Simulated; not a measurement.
# H3LaRh, PBEsol with spin-orbit coupling: a self-consistent calculation at fixed positions

Program: an electronic-structure code (development build), plane waves with its own PAW datasets. The cell is a known structure type with other elements put in, at an estimated volume. It was generated, and needn't be a real material.

## Input

Lengths are in Å, energies in eV and positions fractional. Keys for the starting density, mixing and convergence are left out.

```yaml
crystal:
  lattice:
    - [3.71746748, 0.0, 0.0]
    - [0.0, 3.71746748, 0.0]
    - [0.0, 0.0, 3.71746748]
  atoms:
    - { symbol: H, position: [0.5, 0.0, 0.0] }
    - { symbol: H, position: [0.0, 0.5, 0.0] }
    - { symbol: H, position: [0.0, 0.0, 0.5] }
    - { symbol: La, position: [0.5, 0.5, 0.5] }
    - { symbol: Rh, position: [0.0, 0.0, 0.0], spin: 1, spin_axis: [0.0, 0.0, 1.0] }
kpoints:
  mp_grid: { grid: [5, 5, 5], shift: [0.5, 0.5, 0.5] }
magnetization:
  noncollinear: true
  spin_orbit: true
scf:
  occupations: { method: fermi_dirac }
hamiltonian:
  pseudopotentials: { kind: paw_fr }
  xc: pbesol
basis:
  ecutwfc: 420
```

## Result

- Free energy: -12556.9473 eV per cell, -2511.3895 eV per atom (its zero depends on the PAW datasets)
- Energy extrapolated to zero smearing: -12556.8983 eV per cell
- Valence electrons: 31
- k-points at the start of the run: 18
- Spin: spinor wavefunctions, with every site's spin moment under 0.01 μB

Electrons near each atom are the smooth valence density's integral over a sphere (radii in Å: H 0.66, La 1.40, Rh 1.40). The spheres may overlap, only waves up to 11 Å⁻¹ are summed, and the values aren't ionic charges.

| Atom | Electrons |
|---|---|
| H 1 | 0.67 |
| H 2 | 0.67 |
| H 3 | 0.67 |
| La 4 | 8.27 |
| Rh 5 | 16.59 |

Long-wave Fourier components of the smooth valence density, as its integral over the cell times exp(-iG·r), in electrons:

| h k l | d, Å | Re | Im |
|---|---|---|---|
| 0 0 1 | 3.717 | 7.80 | 0.00 |
| 0 1 0 | 3.717 | 7.80 | 0.00 |
| 1 0 0 | 3.717 | 7.80 | 0.00 |
| 0 1 1 | 2.629 | 12.0 | 0.00 |
| 0 1 -1 | 2.629 | 12.0 | 0.00 |
| 1 0 1 | 2.629 | 12.0 | 0.00 |
| 1 0 -1 | 2.629 | 12.0 | 0.00 |
| 1 1 0 | 2.629 | 12.0 | 0.00 |
| 1 -1 0 | 2.629 | 12.0 | 0.00 |
| 1 1 1 | 2.146 | 4.10 | 0.00 |
| 1 1 -1 | 2.146 | 4.10 | 0.00 |
| 1 -1 1 | 2.146 | 4.10 | 0.00 |
| 1 -1 -1 | 2.146 | 4.10 | 0.00 |
| 0 0 2 | 1.859 | 7.94 | 0.00 |

This state isn't known to be the ground state.
